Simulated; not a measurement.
# NBrSr2, r2SCAN: a self-consistent calculation at fixed positions

Program: an electronic-structure code (development build), plane waves with its own PAW datasets. The cell is a known structure type with other elements put in, at an estimated volume, with no exact symmetry. It was generated, and needn't be a real material.

## Input

Lengths are in Å, energies in eV and positions fractional. Keys for the starting density, mixing and convergence are left out.

```yaml
crystal:
  lattice:
    - [1.98805685, 3.42786179, 0.04431214]
    - [-1.99779301, 3.43348298, 0.06600331]
    - [-0.03561139, -2.17302208, 7.08045366]
  atoms:
    - { symbol: "N", position: [0.480044, 0.496532, 0.491956] }
    - { symbol: Br, position: [0.988073, 0.013797, 0.014191] }
    - { symbol: Sr, position: [0.205064, 0.249588, 0.694277] }
    - { symbol: Sr, position: [0.772619, 0.777276, 0.308433] }
kpoints:
  mp_grid: { grid: [5, 5, 3], shift: [0.5, 0.5, 0.0] }
magnetization:
  spin_polarized: false
scf:
  occupations: { method: fermi_dirac }
  lower_state_search: "off"
hamiltonian:
  pseudopotentials: { kind: paw }
  xc: r2scan
basis:
  ecutwfc: 500
```

## Result

- Free energy: -10293.8358 eV per cell, -2573.4590 eV per atom (its zero depends on the PAW datasets)
- Energy extrapolated to zero smearing: -10293.8358 eV per cell
- Valence electrons: 32
- k-points at the start of the run: 38
- Spin: not polarised

Electrons near each atom are the smooth valence density's integral over a sphere (radii in Å: N 1.02, Br 1.40, Sr 1.40). The spheres may overlap, only waves up to 11 Å⁻¹ are summed, and the values aren't ionic charges.

| Atom | Electrons |
|---|---|
| N 1 | 4.67 |
| Br 2 | 6.20 |
| Sr 3 | 8.08 |
| Sr 4 | 8.12 |

Long-wave Fourier components of the smooth valence density, as the integral over the cell of the density times exp(-iG·r), in electrons:

| h k l | d, Å | Re | Im |
|---|---|---|---|
| 0 0 1 | 7.114 | -4.92 | -0.76 |
| 0 0 2 | 3.557 | -0.57 | -0.12 |
| 0 1 0 | 3.420 | 0.48 | -0.47 |
| 1 0 0 | 3.402 | 1.81 | -0.07 |
| 1 1 -1 | 3.369 | 0.15 | -0.14 |
| 1 1 0 | 3.296 | -2.63 | 0.67 |
| 1 0 -1 | 3.270 | -2.96 | 0.04 |
| 0 1 -1 | 3.258 | -2.65 | 0.65 |
| 0 1 1 | 2.931 | 14.4 | -1.00 |
| 1 0 1 | 2.901 | 13.7 | 1.03 |
| 1 1 -2 | 2.844 | 14.0 | 0.64 |
| 1 1 1 | 2.716 | 4.23 | -0.95 |
| 1 0 -2 | 2.671 | 2.91 | 0.81 |
| 0 1 -2 | 2.650 | 3.77 | 0.13 |

This state isn't known to be the ground state.
